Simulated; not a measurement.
# Ni2Sb2Ho2, PBE: a self-consistent calculation at fixed positions

Program: an electronic-structure code (development build), plane waves with its own PAW datasets. The cell matches entry 1537832 of the Crystallography Open Database, at 1.028 times its volume per atom.

## Input

Lengths are in Å, energies in eV and positions fractional. Keys for the starting density, mixing and convergence are left out.

```yaml
crystal:
  lattice:
    - [0.0, 3.17435024, 3.17435024]
    - [3.17435024, 0.0, 3.17435024]
    - [6.34870047, 6.34870047, 0.0]
  atoms:
    - { symbol: Ni, position: [0.25, 0.25, 0.125], spin: 2.0 }
    - { symbol: Ni, position: [0.25, 0.25, 0.625], spin: 2.0 }
    - { symbol: Sb, position: [0.0, 0.0, 0.0] }
    - { symbol: Sb, position: [0.0, 0.0, 0.5] }
    - { symbol: Ho, position: [0.5, 0.5, 0.25], spin: 4.0 }
    - { symbol: Ho, position: [0.5, 0.5, 0.75], spin: 4.0 }
kpoints:
  mp_grid: { grid: [5, 5, 3], shift: [0.0, 0.0, 0.5] }
magnetization:
  spin_polarized: true
scf:
  occupations: { method: fermi_dirac }
hamiltonian:
  pseudopotentials: { kind: paw }
  xc: pbe
basis:
  ecutwfc: 420
```

## Result

- Free energy: -47291.8752 eV per cell, -7881.9792 eV per atom (its zero depends on the PAW datasets)
- Energy extrapolated to zero smearing: -47291.7860 eV per cell
- Valence electrons: 108
- k-points at the start of the run: 38 (the crystal's symmetry wasn't imposed)
- Spin: collinear
- Total spin moment of the cell: about 7.7 μB

Electrons near each atom are the smooth valence density's integral over a sphere (radii in Å: Ni 1.38, Sb 1.40, Ho 1.40). The spheres may overlap, only waves up to 11 Å⁻¹ are summed, and the values aren't ionic charges. The spin moments are the program's own, from other spheres that don't overlap.

| Atom | Electrons | Spin moment, μB |
|---|---|---|
| Ni 1 | 17.77 | 0.07 |
| Ni 2 | 17.77 | 0.07 |
| Sb 3 | 13.26 | 0.00 |
| Sb 4 | 13.26 | 0.00 |
| Ho 5 | 18.98 | 3.72 |
| Ho 6 | 18.98 | 3.72 |

Long-wave Fourier components of the smooth valence density, as its integral over the cell times exp(-iG·r), in electrons:

| h k l | d, Å | Re | Im |
|---|---|---|---|
| 0 1 0 | 3.665 | -9.82 | -29.7 |
| 1 0 0 | 3.665 | -9.82 | -29.7 |
| 1 1 2 | 3.665 | -9.82 | 29.7 |
| 0 0 2 | 3.665 | -9.82 | -29.7 |
| 1 1 0 | 3.174 | 18.6 | 0.01 |
| 0 1 2 | 3.174 | 18.6 | -0.01 |
| 1 0 2 | 3.174 | 18.6 | -0.01 |
| 1 -1 0 | 2.245 | 57.4 | 0.00 |
| 1 2 2 | 2.245 | 57.4 | 0.00 |
| 2 1 2 | 2.245 | 57.4 | 0.00 |
| 0 1 -2 | 2.245 | 57.3 | -0.01 |
| 1 0 -2 | 2.245 | 57.3 | -0.01 |
| 1 1 4 | 2.245 | 57.3 | 0.01 |
| 2 2 2 | 1.914 | -6.64 | -20.0 |

This state isn't known to be the ground state. An open f shell has many self-consistent states, and a run often ends in a higher one.
